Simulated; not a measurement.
# Sn3NiSr, PBE: a self-consistent calculation at fixed positions

Program: an electronic-structure code (development build), plane waves with its own PAW datasets. The cell is strained, with displaced atoms. It was generated, and needn't be a real material.

## Input

Lengths are in Å, energies in eV and positions fractional. Keys for the starting density, mixing and convergence are left out.

```yaml
crystal:
  lattice:
    - [-0.050883, 4.673197, -0.11214]
    - [4.910445, -0.050883, 0.021783]
    - [2.404781, 2.439858, -5.749948]
  atoms:
    - { symbol: Sn, position: [0.753094, 0.268666, 0.485897] }
    - { symbol: Sn, position: [0.253915, 0.776033, 0.49089] }
    - { symbol: Sn, position: [0.441829, 0.428255, 0.172862] }
    - { symbol: Ni, position: [0.632481, 0.587093, 0.69717] }
    - { symbol: Sr, position: [0.963182, 0.964119, 0.069351] }
kpoints:
  mp_grid: { grid: [4, 4, 3], shift: [0.0, 0.0, 0.5] }
magnetization:
  spin_polarized: false
scf:
  occupations: { method: fermi_dirac }
  lower_state_search: "off"
hamiltonian:
  pseudopotentials: { kind: paw }
  xc: pbe
basis:
  ecutwfc: 420
```

## Result

- Free energy: -27457.9733 eV per cell, -5491.5947 eV per atom (its zero depends on the PAW datasets)
- Energy extrapolated to zero smearing: -27457.9488 eV per cell
- Valence electrons: 70
- k-points at the start of the run: 26
- Spin: not polarised

Electrons near each atom are the smooth valence density's integral over a sphere (radii in Å: Sn 1.40, Ni 1.38, Sr 1.40). The spheres may overlap, only waves up to 11 Å⁻¹ are summed, and the values aren't ionic charges.

| Atom | Electrons |
|---|---|
| Sn 1 | 12.32 |
| Sn 2 | 12.28 |
| Sn 3 | 12.33 |
| Ni 4 | 17.54 |
| Sr 5 | 8.05 |

Long-wave Fourier components of the smooth valence density, as the integral over the cell of the density times exp(-iG·r), in electrons:

| h k l | d, Å | Re | Im |
|---|---|---|---|
| 0 0 1 | 5.700 | -16.4 | 0.32 |
| 0 1 0 | 4.522 | -16.2 | 5.00 |
| 0 1 1 | 4.496 | -6.30 | -10.5 |
| 1 0 1 | 4.393 | -8.70 | -8.15 |
| 1 0 0 | 4.252 | -14.0 | 9.31 |
| 1 -1 0 | 3.419 | 10.2 | -6.95 |
| 1 1 1 | 3.348 | 8.36 | 6.49 |
| 0 1 -1 | 3.017 | 13.7 | 3.41 |
| 1 0 2 | 3.017 | 18.5 | 2.88 |
| 0 1 2 | 2.993 | 19.3 | 6.93 |
| 1 -1 1 | 2.985 | 22.6 | 7.26 |
| 1 1 2 | 2.923 | 11.4 | -1.06 |
| 1 0 -1 | 2.882 | 14.5 | 0.14 |
| 1 -1 -1 | 2.882 | 16.1 | -1.64 |

This state isn't known to be the ground state. Spin polarisation was switched off, and a magnetic state may lie much lower.
